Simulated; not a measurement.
# GdH2, a composed functional +U: a self-consistent calculation at fixed positions

Program: an electronic-structure code (development build), plane waves with its own PAW datasets. The cell is strained, with displaced atoms. It was generated, and needn't be a real material.

## Input

Lengths are in Å, energies in eV and positions fractional. Keys for the starting density, mixing and convergence are left out.

```yaml
crystal:
  lattice:
    - [0.021639, 2.684773, 2.677119]
    - [2.73675, -0.024715, 2.723473]
    - [2.737661, 2.732038, -0.025627]
  atoms:
    - { symbol: Gd, position: [0.032825, 0.992941, 0.008422] }
    - { symbol: H, position: [0.320475, 0.263317, 0.236992] }
    - { symbol: H, position: [0.730475, 0.797012, 0.632838] }
kpoints:
  mp_grid: { grid: [6, 6, 6], shift: [0.5, 0.0, 0.5] }
magnetization:
  spin_polarized: false
scf:
  occupations: { method: cold, width: 0.2315 }
hamiltonian:
  pseudopotentials: { kind: paw }
  xc: { exchange: { pbe: 0.56, rpw86: 0.44 }, correlation: lyp }
  hubbard:
    projectors: all-electron-ortho-atomic
    sites: [{ species: Gd, l: f, u_eff: 5.68 }]
basis:
  ecutwfc: 420
```

## Result

- Free energy: -9377.9958 eV per cell, -3125.9986 eV per atom (its zero depends on the PAW datasets)
- Energy extrapolated to zero smearing: -9377.9958 eV per cell
- Valence electrons: 20
- k-points at the start of the run: 108
- Spin: not polarised

Electrons near each atom are the smooth valence density's integral over a sphere (radii in Å: Gd 1.40, H 0.66). The spheres may overlap, only waves up to 11 Å⁻¹ are summed, and the values aren't ionic charges.

| Atom | Electrons |
|---|---|
| Gd 1 | 16.00 |
| H 2 | 0.71 |
| H 3 | 0.73 |

Eigenvalues of the Hubbard occupation matrices (for one spin):

- Gd 1 4f: 0.00 0.00 0.01 0.98 0.98 0.99 0.99

Long-wave Fourier components of the smooth valence density, as the integral over the cell of the density times exp(-iG·r), in electrons:

| h k l | d, Å | Re | Im |
|---|---|---|---|
| 0 0 1 | 3.169 | 10.7 | -0.76 |
| 0 1 0 | 3.168 | 11.4 | 0.46 |
| 1 1 1 | 3.129 | 11.7 | -2.33 |
| 1 0 0 | 3.096 | 10.3 | -2.17 |
| 0 1 1 | 2.726 | 8.30 | -0.43 |
| 1 0 1 | 2.720 | 8.17 | -2.85 |
| 1 1 0 | 2.712 | 8.18 | -1.05 |
| 0 1 -1 | 1.947 | 7.21 | 0.10 |
| 1 1 2 | 1.934 | 6.78 | -1.38 |
| 1 2 1 | 1.930 | 7.20 | -1.20 |
| 1 -1 0 | 1.917 | 7.04 | -1.54 |
| 1 0 -1 | 1.915 | 7.06 | -1.50 |
| 2 1 1 | 1.896 | 6.33 | -2.60 |
| 1 0 2 | 1.655 | 4.93 | -1.09 |

This state isn't known to be the ground state. Spin polarisation was switched off, and a magnetic state may lie much lower.
